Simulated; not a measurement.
# H8F2N2, r2SCAN: a self-consistent calculation at fixed positions

Program: an electronic-structure code (development build), plane waves with its own PAW datasets. The cell is a slab in vacuum. It was generated, and needn't be a real material.

## Input

Lengths are in Å, energies in eV and positions fractional. Keys for the starting density, mixing and convergence are left out.

```yaml
crystal:
  lattice:
    - [7.154515, 0.0, 0.0]
    - [-0.007394, 4.43114, 0.0]
    - [0.0, 0.0, 20.47180685]
  atoms:
    - { symbol: H, position: [0.426858, 0.803347, 0.53255755] }
    - { symbol: H, position: [0.920042, 0.974196, 0.43252777] }
    - { symbol: H, position: [0.427488, 0.483846, 0.41520517] }
    - { symbol: H, position: [0.926538, 0.816881, 0.50203272] }
    - { symbol: H, position: [0.426289, 0.101398, 0.41833862] }
    - { symbol: H, position: [0.930428, 0.589219, 0.43210985] }
    - { symbol: H, position: [0.215742, 0.824575, 0.57957176] }
    - { symbol: H, position: [0.71131, 0.826821, 0.45667452] }
    - { symbol: F, position: [0.993207, 0.810164, 0.58479483] }
    - { symbol: F, position: [0.508571, 0.803978, 0.45635862] }
    - { symbol: "N", position: [0.384232, 0.804657, 0.58041219] }
    - { symbol: "N", position: [0.885968, 0.797881, 0.45602311] }
kpoints:
  mp_grid: { grid: [3, 4, 1], shift: [0.0, 0.5, 0.0] }
magnetization:
  spin_polarized: false
scf:
  occupations: { method: fermi_dirac }
  lower_state_search: "off"
hamiltonian:
  pseudopotentials: { kind: paw }
  xc: r2scan
efield:
  axis: 3
  dipole_correction: true
  amplitude: -0.108
basis:
  ecutwfc: 500
```

## Result

- Free energy: -2509.0018 eV per cell, -209.0835 eV per atom (its zero depends on the PAW datasets)
- Energy extrapolated to zero smearing: -2508.8893 eV per cell
- Valence electrons: 32
- k-points at the start of the run: 6
- Spin: not polarised

Electrons near each atom are the smooth valence density's integral over a sphere (radii in Å: H 0.66, F 0.96, N 1.02). The spheres may overlap, only waves up to 11 Å⁻¹ are summed, and the values aren't ionic charges.

| Atom | Electrons |
|---|---|
| H 1 | 0.96 |
| H 2 | 1.10 |
| H 3 | 0.43 |
| H 4 | 0.99 |
| H 5 | 0.42 |
| H 6 | 0.81 |
| H 7 | 0.67 |
| H 8 | 0.64 |
| F 9 | 6.60 |
| F 10 | 6.65 |
| N 11 | 4.70 |
| N 12 | 5.57 |

Long-wave Fourier components of the smooth valence density, as its integral over the cell times exp(-iG·r), in electrons:

| h k l | d, Å | Re | Im |
|---|---|---|---|
| 0 0 1 | 20.472 | -29.0 | 1.53 |
| 0 0 2 | 10.236 | 21.0 | -1.93 |
| 1 0 0 | 7.154 | -0.13 | 0.57 |
| 0 0 3 | 6.824 | -10.2 | 0.53 |
| 1 0 1 | 6.754 | 3.17 | 2.09 |
| 1 0 -1 | 6.754 | -2.36 | -3.90 |
| 1 0 2 | 5.864 | -6.08 | -3.40 |
| 1 0 -2 | 5.864 | 3.82 | 6.89 |
| 0 0 4 | 5.118 | -0.27 | 2.56 |
| 1 0 3 | 4.938 | 8.21 | 3.25 |
| 1 0 -3 | 4.938 | -4.10 | -8.60 |
| 0 1 0 | 4.431 | 8.18 | 22.4 |
| 0 1 1 | 4.331 | -10.1 | -19.3 |
| 0 1 -1 | 4.331 | -4.88 | -21.6 |

This state isn't known to be the ground state.
